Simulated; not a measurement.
# O6La2Co2, a composed functional +U: a self-consistent calculation at fixed positions

Program: an electronic-structure code (development build), plane waves with its own PAW datasets. The cell is strained, with displaced atoms. It was generated, and needn't be a real material.

## Input

Lengths are in Å, energies in eV and positions fractional. Keys for the starting density, mixing and convergence are left out.

```yaml
crystal:
  lattice:
    - [2.56312, 2.658179, 3.730567]
    - [2.554068, -2.640786, 3.724379]
    - [5.244194, 0.008934, 0.007438]
  atoms:
    - { symbol: O, position: [0.688438, 0.261381, 0.305036] }
    - { symbol: O, position: [0.274948, 0.731778, 0.752676] }
    - { symbol: La, position: [0.244507, 0.755593, 0.246672] }
    - { symbol: La, position: [0.727292, 0.263398, 0.73205] }
    - { symbol: O, position: [0.24939, 0.174642, 0.842246] }
    - { symbol: O, position: [0.755698, 0.724248, 0.744825] }
    - { symbol: O, position: [0.758642, 0.780271, 0.194871] }
    - { symbol: O, position: [0.22122, 0.243837, 0.27389] }
    - { symbol: Co, position: [0.462615, 0.037108, 0.459991], spin: 3.0 }
    - { symbol: Co, position: [0.985414, 0.513588, 0.030995], spin: -3.0 }
kpoints:
  mp_grid: { grid: [4, 4, 4], shift: [0.5, 0.5, 0.0] }
magnetization:
  spin_polarized: true
scf:
  occupations: { method: fermi_dirac }
hamiltonian:
  pseudopotentials: { kind: paw }
  xc: { exchange: r2scan, correlation: pbe }
  hubbard:
    projectors: all-electron-ortho-atomic
    sites: [{ species: Co, l: d, u_eff: 4.02 }]
basis:
  ecutwfc: 500
```

## Result

- Free energy: -26205.0590 eV per cell, -2620.5059 eV per atom (its zero depends on the PAW datasets)
- Energy extrapolated to zero smearing: -26205.0590 eV per cell
- Valence electrons: 92
- k-points at the start of the run: 32
- Spin: collinear
- Total spin moment of the cell: about 0.0 μB

Electrons near each atom are the smooth valence density's integral over a sphere (radii in Å: O 0.95, La 1.40, Co 1.39). The spheres may overlap, only waves up to 11 Å⁻¹ are summed, and the values aren't ionic charges. The spin moments are the program's own, from other spheres that don't overlap.

| Atom | Electrons | Spin moment, μB |
|---|---|---|
| O 1 | 5.90 | -0.01 |
| O 2 | 5.83 | 0.01 |
| La 3 | 8.33 | 0.00 |
| La 4 | 8.29 | 0.00 |
| O 5 | 5.81 | -0.01 |
| O 6 | 5.75 | -0.01 |
| O 7 | 5.98 | 0.01 |
| O 8 | 6.07 | 0.00 |
| Co 9 | 18.79 | 0.01 |
| Co 10 | 18.57 | 0.00 |

Long-wave Fourier components of the smooth valence density, as its integral over the cell times exp(-iG·r), in electrons:

| h k l | d, Å | Re | Im |
|---|---|---|---|
| 1 0 0 | 4.322 | -1.73 | -2.30 |
| 0 0 1 | 4.319 | 1.67 | -6.43 |
| 0 1 0 | 4.313 | 1.12 | -1.58 |
| 1 1 1 | 4.256 | -1.64 | 6.07 |
| 1 0 1 | 3.734 | 23.7 | 1.15 |
| 1 1 0 | 3.724 | -25.7 | -1.27 |
| 0 1 1 | 3.721 | -25.3 | 4.97 |
| 1 -1 0 | 2.650 | -19.7 | -10.5 |
| 0 1 -1 | 2.649 | -17.3 | 6.50 |
| 1 0 -1 | 2.649 | 22.7 | 1.42 |
| 2 1 1 | 2.624 | -19.9 | -3.12 |
| 1 1 2 | 2.622 | -19.7 | -0.82 |
| 1 2 1 | 2.615 | 20.6 | -1.86 |
| 1 -1 1 | 2.260 | 1.79 | 5.87 |

A later search on this cell and these settings reached a state 7.8 meV per atom lower, so the state above isn't the ground state.
